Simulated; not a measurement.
# Sr2Au2Bi2S4, HSE06: a self-consistent calculation at fixed positions

Program: an electronic-structure code (development build), plane waves with its own PAW datasets. The cell is a known structure type with other elements put in, at an estimated volume. It was generated, and needn't be a real material.

## Input

Lengths are in Å, energies in eV and positions fractional. Keys for the starting density, mixing and convergence are left out.

```yaml
crystal:
  lattice:
    - [4.154738, 0.0, 0.0]
    - [0.0, 4.154738, 0.0]
    - [0.0, 0.0, 14.070496]
  atoms:
    - { symbol: Sr, position: [0.25, 0.25, 0.1025] }
    - { symbol: Sr, position: [0.75, 0.75, 0.8975] }
    - { symbol: Au, position: [0.75, 0.25, 0.0] }
    - { symbol: Au, position: [0.25, 0.75, 0.0] }
    - { symbol: Bi, position: [0.25, 0.25, 0.6286] }
    - { symbol: Bi, position: [0.75, 0.75, 0.3714] }
    - { symbol: S, position: [0.25, 0.25, 0.379] }
    - { symbol: S, position: [0.75, 0.75, 0.621] }
    - { symbol: S, position: [0.25, 0.25, 0.811] }
    - { symbol: S, position: [0.75, 0.75, 0.189] }
kpoints:
  mp_grid: { grid: [3, 3, 1], shift: [0, 0, 0] }
magnetization:
  spin_polarized: false
scf:
  occupations: { method: fermi_dirac }
hamiltonian:
  pseudopotentials: { kind: paw }
  xc: hse06
basis:
  ecutwfc: 420
```

## Result

The hybrid ran on the mesh above. Its free energy and density were then corrected to a 4×4×2 mesh, by adding the change that a PBE run showed between the two meshes.

- Free energy: -61808.5524 eV per cell, -6180.8552 eV per atom (its zero depends on the PAW datasets)
- Valence electrons: 112
- k-points at the start of the run: 3
- Spin: not polarised

Electrons near each atom are the smooth valence density's integral over a sphere (radii in Å: Sr 1.40, Au 1.40, Bi 1.40, S 1.32). The spheres may overlap, only waves up to 11 Å⁻¹ are summed, and the values aren't ionic charges.

| Atom | Electrons |
|---|---|
| Sr 1 | 8.59 |
| Sr 2 | 8.59 |
| Au 3 | 18.36 |
| Au 4 | 18.36 |
| Bi 5 | 12.56 |
| Bi 6 | 12.56 |
| S 7 | 5.21 |
| S 8 | 5.21 |
| S 9 | 5.29 |
| S 10 | 5.29 |

Long-wave Fourier components of the smooth valence density, as its integral over the cell times exp(-iG·r), in electrons:

| h k l | d, Å | Re | Im |
|---|---|---|---|
| 0 0 1 | 14.070 | 28.4 | 0.00 |
| 0 0 2 | 7.035 | 31.0 | 0.00 |
| 0 0 3 | 4.690 | 40.2 | 0.00 |
| 0 1 1 | 3.985 | 8.87 | 0.00 |
| 0 1 -1 | 3.985 | -8.87 | 0.00 |
| 1 0 1 | 3.985 | 8.87 | 0.00 |
| 1 0 -1 | 3.985 | -8.87 | 0.00 |
| 0 1 2 | 3.578 | -17.5 | 0.00 |
| 0 1 -2 | 3.578 | 17.5 | 0.00 |
| 1 0 2 | 3.578 | -17.5 | 0.00 |
| 1 0 -2 | 3.578 | 17.5 | 0.00 |
| 0 0 4 | 3.518 | -6.77 | 0.00 |
| 0 1 3 | 3.110 | -5.04 | 0.00 |
| 0 1 -3 | 3.110 | 5.04 | 0.00 |

This state isn't known to be the ground state.
